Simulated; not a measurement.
# P2K4Be, PBE: a self-consistent calculation at fixed positions

Program: an electronic-structure code (development build), plane waves with its own PAW datasets. The cell is strained, with displaced atoms. It was generated, and needn't be a real material.

## Input

Lengths are in Å, energies in eV and positions fractional. Keys for the starting density, mixing and convergence are left out.

```yaml
crystal:
  lattice:
    - [5.459495, 0.014161, -0.018178]
    - [-2.717484, 4.751697, 0.014681]
    - [-0.035428, -3.162835, 8.230049]
  atoms:
    - { symbol: P, position: [0.091886, 0.185728, 0.266744] }
    - { symbol: P, position: [0.918306, 0.82203, 0.748205] }
    - { symbol: K, position: [0.315628, 0.719501, 0.100434] }
    - { symbol: K, position: [0.649451, 0.251536, 0.86536] }
    - { symbol: K, position: [0.202171, 0.402788, 0.613485] }
    - { symbol: K, position: [0.84223, 0.576502, 0.397591] }
    - { symbol: Be, position: [0.986621, 0.018819, 0.990778] }
kpoints:
  mp_grid: { grid: [4, 4, 3], shift: [0.5, 0.0, 0.5] }
magnetization:
  spin_polarized: false
scf:
  occupations: { method: fermi_dirac }
  lower_state_search: "off"
hamiltonian:
  pseudopotentials: { kind: paw }
  xc: pbe
basis:
  ecutwfc: 420
```

## Result

- Free energy: -7757.0702 eV per cell, -1108.1529 eV per atom (its zero depends on the PAW datasets)
- Energy extrapolated to zero smearing: -7757.0701 eV per cell
- Valence electrons: 48
- k-points at the start of the run: 24
- Spin: not polarised

Electrons near each atom are the smooth valence density's integral over a sphere (radii in Å: P 1.39, K 1.40, Be 1.31). The spheres may overlap, only waves up to 11 Å⁻¹ are summed, and the values aren't ionic charges.

| Atom | Electrons |
|---|---|
| P 1 | 4.34 |
| P 2 | 4.49 |
| K 3 | 7.85 |
| K 4 | 7.86 |
| K 5 | 7.89 |
| K 6 | 7.89 |
| Be 7 | 1.89 |

Long-wave Fourier components of the smooth valence density, as its integral over the cell times exp(-iG·r), in electrons:

| h k l | d, Å | Re | Im |
|---|---|---|---|
| 0 0 1 | 8.234 | 0.46 | 1.77 |
| 0 1 -1 | 4.671 | 2.07 | 0.54 |
| 1 0 0 | 4.657 | 6.31 | -1.61 |
| 1 -1 0 | 4.647 | -2.43 | -0.29 |
| 0 1 0 | 4.444 | -8.62 | -1.00 |
| 1 0 -1 | 4.437 | -4.69 | 1.26 |
| 1 -1 1 | 4.403 | -7.18 | 1.94 |
| 0 0 2 | 4.117 | -1.61 | 0.83 |
| 1 -1 -1 | 3.765 | -8.02 | -0.13 |
| 0 1 -2 | 3.765 | -10.1 | 1.61 |
| 1 0 1 | 3.755 | -10.6 | -2.56 |
| 0 1 1 | 3.431 | 14.1 | 1.96 |
| 1 0 -2 | 3.430 | 16.5 | -2.06 |
| 1 -1 2 | 3.403 | 12.8 | -1.08 |

This state isn't known to be the ground state.
